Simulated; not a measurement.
# Si4Ho2, a composed functional: a self-consistent calculation at fixed positions

Program: an electronic-structure code (development build), plane waves with its own PAW datasets. The cell is strained, with displaced atoms. It was generated, and needn't be a real material.

## Input

Lengths are in Å, energies in eV and positions fractional. Keys for the starting density, mixing and convergence are left out.

```yaml
crystal:
  lattice:
    - [5.821487, 3.303704, -0.184016]
    - [-1.8333, 3.118036, -0.051584]
    - [-0.071266, -0.105252, 4.154194]
  atoms:
    - { symbol: Si, position: [0.174357, 0.483331, 0.498213] }
    - { symbol: Si, position: [0.683496, 0.056737, 0.497317] }
    - { symbol: Si, position: [0.31318, 0.99511, 0.493058] }
    - { symbol: Si, position: [0.82914, 0.49328, 0.476719] }
    - { symbol: Ho, position: [0.996329, 0.999836, 0.011801] }
    - { symbol: Ho, position: [0.496719, 0.513905, 0.004978] }
kpoints:
  mp_grid: { grid: [3, 5, 4], shift: [0.5, 0.5, 0.5] }
magnetization:
  spin_polarized: false
scf:
  occupations: { method: gaussian, width: 0.2728 }
  lower_state_search: "off"
hamiltonian:
  pseudopotentials: { kind: paw }
  xc:
    exchange: { pbe: { weight: 1.0, kappa: 0.467, mu: 0.1987 } }
    correlation: pbe
basis:
  ecutwfc: 420
```

## Result

- Free energy: -25073.9544 eV per cell, -4178.9924 eV per atom (its zero depends on the PAW datasets)
- Energy extrapolated to zero smearing: -25073.2922 eV per cell
- Valence electrons: 58
- k-points at the start of the run: 30
- Spin: not polarised

Electrons near each atom are the smooth valence density's integral over a sphere (radii in Å: Si 1.40, Ho 1.40). The spheres may overlap, only waves up to 11 Å⁻¹ are summed, and the values aren't ionic charges.

| Atom | Electrons |
|---|---|
| Si 1 | 4.22 |
| Si 2 | 4.14 |
| Si 3 | 4.13 |
| Si 4 | 4.24 |
| Ho 5 | 19.17 |
| Ho 6 | 19.12 |

Long-wave Fourier components of the smooth valence density, as its integral over the cell times exp(-iG·r), in electrons:

| h k l | d, Å | Re | Im |
|---|---|---|---|
| 1 0 0 | 6.685 | 0.46 | -0.01 |
| 0 0 1 | 4.148 | 24.2 | -2.21 |
| 0 1 0 | 3.616 | -0.04 | 0.47 |
| 1 0 -1 | 3.615 | -0.46 | 0.83 |
| 1 0 1 | 3.441 | -0.09 | -0.66 |
| 2 0 0 | 3.343 | 25.3 | 1.27 |
| 1 -1 0 | 3.202 | 25.6 | 1.68 |
| 1 1 0 | 3.159 | 26.4 | -0.61 |
| 0 1 -1 | 2.765 | 0.07 | 2.09 |
| 0 1 1 | 2.688 | 0.10 | 1.09 |
| 2 0 -1 | 2.676 | 26.8 | 2.32 |
| 1 1 -1 | 2.577 | 25.0 | 0.73 |
| 1 -1 -1 | 2.537 | 25.0 | 2.81 |
| 2 0 1 | 2.535 | 25.5 | -0.14 |

This state isn't known to be the ground state.
